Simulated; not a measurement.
# K2La2Ti2O8, PBE: a self-consistent calculation at fixed positions

Program: an electronic-structure code (development build), plane waves with its own PAW datasets. The cell is a slab in vacuum. It was generated, and needn't be a real material.

## Input

Lengths are in Å, energies in eV and positions fractional. Keys for the starting density, mixing and convergence are left out.

```yaml
crystal:
  lattice:
    - [14.001244, 0.0, 0.0]
    - [0.029772, -3.7483, 0.0]
    - [0.0, 0.0, 12.042028]
  atoms:
    - { symbol: K, position: [0.601357, 0.216142, 0.080457] }
    - { symbol: K, position: [0.40607, 0.718572, 0.243131] }
    - { symbol: La, position: [0.891132, 0.271732, 0.078948] }
    - { symbol: La, position: [0.106951, 0.7196, 0.246719] }
    - { symbol: Ti, position: [0.741272, 0.717418, 0.242356], spin: 1.0 }
    - { symbol: Ti, position: [0.258862, 0.232061, 0.080072], spin: 1.0 }
    - { symbol: O, position: [0.776206, 0.231245, 0.246045] }
    - { symbol: O, position: [0.774682, 0.735052, 0.084015] }
    - { symbol: O, position: [0.225103, 0.754903, 0.08602] }
    - { symbol: O, position: [0.235405, 0.195315, 0.248541] }
    - { symbol: O, position: [0.395611, 0.248591, 0.084208] }
    - { symbol: O, position: [0.611133, 0.727252, 0.247408] }
    - { symbol: O, position: [0.066605, 0.254542, 0.075102] }
    - { symbol: O, position: [0.929908, 0.745843, 0.239346] }
kpoints:
  mp_grid: { grid: [2, 5, 1], shift: [0.5, 0.5, 0.0] }
magnetization:
  spin_polarized: true
scf:
  occupations: { method: fermi_dirac }
hamiltonian:
  pseudopotentials: { kind: paw }
  xc: pbe
basis:
  ecutwfc: 420
```

## Result

- Free energy: -25128.2993 eV per cell, -1794.8785 eV per atom (its zero depends on the PAW datasets)
- Energy extrapolated to zero smearing: -25128.2992 eV per cell
- Valence electrons: 112
- k-points at the start of the run: 5
- Spin: collinear, with every site's spin moment under 0.01 μB

Electrons near each atom are the smooth valence density's integral over a sphere (radii in Å: K 1.40, La 1.40, Ti 1.40, O 0.95). The spheres may overlap, only waves up to 11 Å⁻¹ are summed, and the values aren't ionic charges.

| Atom | Electrons |
|---|---|
| K 1 | 7.84 |
| K 2 | 7.85 |
| La 3 | 8.19 |
| La 4 | 8.13 |
| Ti 5 | 11.73 |
| Ti 6 | 11.44 |
| O 7 | 5.70 |
| O 8 | 5.65 |
| O 9 | 5.70 |
| O 10 | 5.57 |
| O 11 | 5.55 |
| O 12 | 5.60 |
| O 13 | 5.48 |
| O 14 | 5.50 |

Long-wave Fourier components of the smooth valence density, as its integral over the cell times exp(-iG·r), in electrons:

| h k l | d, Å | Re | Im |
|---|---|---|---|
| 1 0 0 | 14.001 | 5.61 | 0.68 |
| 0 0 1 | 12.042 | 49.1 | -80.5 |
| 1 0 1 | 9.130 | 6.62 | -8.47 |
| 1 0 -1 | 9.130 | -1.14 | -1.60 |
| 2 0 0 | 7.000 | -24.0 | 0.75 |
| 2 0 1 | 6.052 | -11.0 | 20.8 |
| 2 0 -1 | 6.052 | -9.61 | -15.0 |
| 0 0 2 | 6.021 | -23.3 | -45.2 |
| 1 0 2 | 5.531 | -4.66 | -12.0 |
| 1 0 -2 | 5.531 | 4.36 | -8.41 |
| 3 0 0 | 4.667 | -0.30 | -0.17 |
| 2 0 2 | 4.565 | 8.81 | 13.0 |
| 2 0 -2 | 4.565 | 3.08 | -7.50 |
| 3 0 1 | 4.352 | -5.11 | 8.03 |

This state isn't known to be the ground state.
